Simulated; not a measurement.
# K4F4, PBE: a self-consistent calculation at fixed positions

Program: an electronic-structure code (development build), plane waves with its own PAW datasets. The cell is strained, with displaced atoms. It was generated, and needn't be a real material.

## Input

Lengths are in Å, energies in eV and positions fractional. Keys for the starting density, mixing and convergence are left out.

```yaml
crystal:
  lattice:
    - [-5.402184, -0.03479, 0.059788]
    - [-0.059788, -0.027011, 5.341737]
    - [-2.696196, 5.398227, 2.673752]
  atoms:
    - { symbol: K, position: [0.966657, 0.974376, 0.031953] }
    - { symbol: K, position: [0.494023, 0.505874, 0.959614] }
    - { symbol: K, position: [0.244552, 0.728991, 0.53261] }
    - { symbol: K, position: [0.737934, 0.247612, 0.497649] }
    - { symbol: F, position: [0.231587, 0.255716, 0.476213] }
    - { symbol: F, position: [0.763329, 0.769396, 0.4854] }
    - { symbol: F, position: [0.004133, 0.494743, 0.978962] }
    - { symbol: F, position: [0.525983, 0.02347, 0.973504] }
kpoints:
  mp_grid: { grid: [4, 4, 4], shift: [0.0, 0.5, 0.0] }
magnetization:
  spin_polarized: false
scf:
  occupations: { method: fermi_dirac, width: 0.0276 }
  lower_state_search: "off"
hamiltonian:
  pseudopotentials: { kind: paw }
  xc: pbe
basis:
  ecutwfc: 420
```

## Result

- Free energy: -9394.9103 eV per cell, -1174.3638 eV per atom (its zero depends on the PAW datasets)
- Energy extrapolated to zero smearing: -9394.9103 eV per cell
- Valence electrons: 64
- k-points at the start of the run: 32
- Spin: not polarised

Electrons near each atom are the smooth valence density's integral over a sphere (radii in Å: K 1.40, F 0.96). The spheres may overlap, only waves up to 11 Å⁻¹ are summed, and the values aren't ionic charges.

| Atom | Electrons |
|---|---|
| K 1 | 7.88 |
| K 2 | 7.87 |
| K 3 | 7.88 |
| K 4 | 7.87 |
| F 5 | 6.67 |
| F 6 | 6.70 |
| F 7 | 6.70 |
| F 8 | 6.68 |

Long-wave Fourier components of the smooth valence density, as its integral over the cell times exp(-iG·r), in electrons:

| h k l | d, Å | Re | Im |
|---|---|---|---|
| 0 0 1 | 5.429 | -0.27 | 2.11 |
| 1 0 0 | 4.860 | 0.97 | 2.07 |
| 1 0 1 | 4.811 | 0.33 | -1.51 |
| 0 1 0 | 4.811 | -0.38 | 0.03 |
| 0 1 1 | 4.774 | -1.40 | -2.71 |
| 1 1 1 | 3.840 | -0.32 | 2.90 |
| 1 -1 0 | 3.756 | -0.05 | 2.60 |
| 1 1 0 | 3.159 | -1.79 | 5.71 |
| 1 1 2 | 3.112 | -2.07 | -1.88 |
| 1 -1 -1 | 3.092 | -1.93 | 3.55 |
| 1 -1 1 | 3.086 | -2.08 | -3.95 |
| 1 0 -1 | 3.024 | -1.73 | 4.01 |
| 0 1 -1 | 3.010 | 1.18 | 2.41 |
| 1 0 2 | 2.989 | -0.15 | -2.46 |

This state isn't known to be the ground state.
